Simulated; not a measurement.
# Pt4Na2, a composed functional: a self-consistent calculation at fixed positions

Program: an electronic-structure code (development build), plane waves with its own PAW datasets. The cell is a slab in vacuum. It was generated, and needn't be a real material.

## Input

Lengths are in Å, energies in eV and positions fractional. Keys for the starting density, mixing and convergence are left out.

```yaml
crystal:
  lattice:
    - [7.377047, 0.0, 0.0]
    - [-0.006854, -5.13352, 0.0]
    - [0.0, 0.0, 15.390024]
  atoms:
    - { symbol: Pt, position: [0.875313, 0.370598, 0.127763] }
    - { symbol: Pt, position: [0.127943, 0.611769, 0.041859] }
    - { symbol: Pt, position: [0.8768, 0.846314, 0.124035] }
    - { symbol: Pt, position: [0.639827, 0.119277, 0.029062] }
    - { symbol: Na, position: [0.510294, 0.630691, 0.121771] }
    - { symbol: Na, position: [0.243007, 0.138804, 0.111575] }
kpoints:
  mp_grid: { grid: [3, 4, 1], shift: [0.5, 0.5, 0.0] }
magnetization:
  spin_polarized: false
scf:
  occupations: { method: fermi_dirac, width: 0.0447 }
  lower_state_search: "off"
hamiltonian:
  pseudopotentials: { kind: paw }
  xc: { exchange: { pbe: 0.61, rpbe: 0.39 }, correlation: lyp }
basis:
  ecutwfc: 420
```

## Result

- Free energy: -53030.9679 eV per cell, -8838.4947 eV per atom (its zero depends on the PAW datasets)
- Energy extrapolated to zero smearing: -53030.9547 eV per cell
- Valence electrons: 90
- k-points at the start of the run: 6
- Spin: not polarised

Electrons near each atom are the smooth valence density's integral over a sphere (radii in Å: Pt 1.40, Na 1.40). The spheres may overlap, only waves up to 11 Å⁻¹ are summed, and the values aren't ionic charges.

| Atom | Electrons |
|---|---|
| Pt 1 | 16.95 |
| Pt 2 | 16.84 |
| Pt 3 | 16.96 |
| Pt 4 | 16.74 |
| Na 5 | 8.29 |
| Na 6 | 8.32 |

Long-wave Fourier components of the smooth valence density, as its integral over the cell times exp(-iG·r), in electrons:

| h k l | d, Å | Re | Im |
|---|---|---|---|
| 0 0 1 | 15.390 | 72.3 | -44.6 |
| 0 0 2 | 7.695 | 31.3 | -64.1 |
| 1 0 0 | 7.377 | 16.6 | 16.3 |
| 1 0 1 | 6.652 | 21.7 | -0.95 |
| 1 0 -1 | 6.652 | 0.74 | 23.1 |
| 1 0 2 | 5.325 | 12.1 | -15.9 |
| 1 0 -2 | 5.325 | -13.2 | 15.7 |
| 0 1 0 | 5.133 | -2.55 | 0.66 |
| 0 0 3 | 5.130 | -7.29 | -52.2 |
| 0 1 1 | 4.870 | 0.23 | 2.86 |
| 0 1 -1 | 4.870 | -2.90 | -2.72 |
| 0 1 2 | 4.270 | 3.64 | 2.35 |
| 0 1 -2 | 4.270 | -0.93 | -5.02 |
| 1 -1 0 | 4.216 | -16.3 | 1.54 |

This state isn't known to be the ground state.
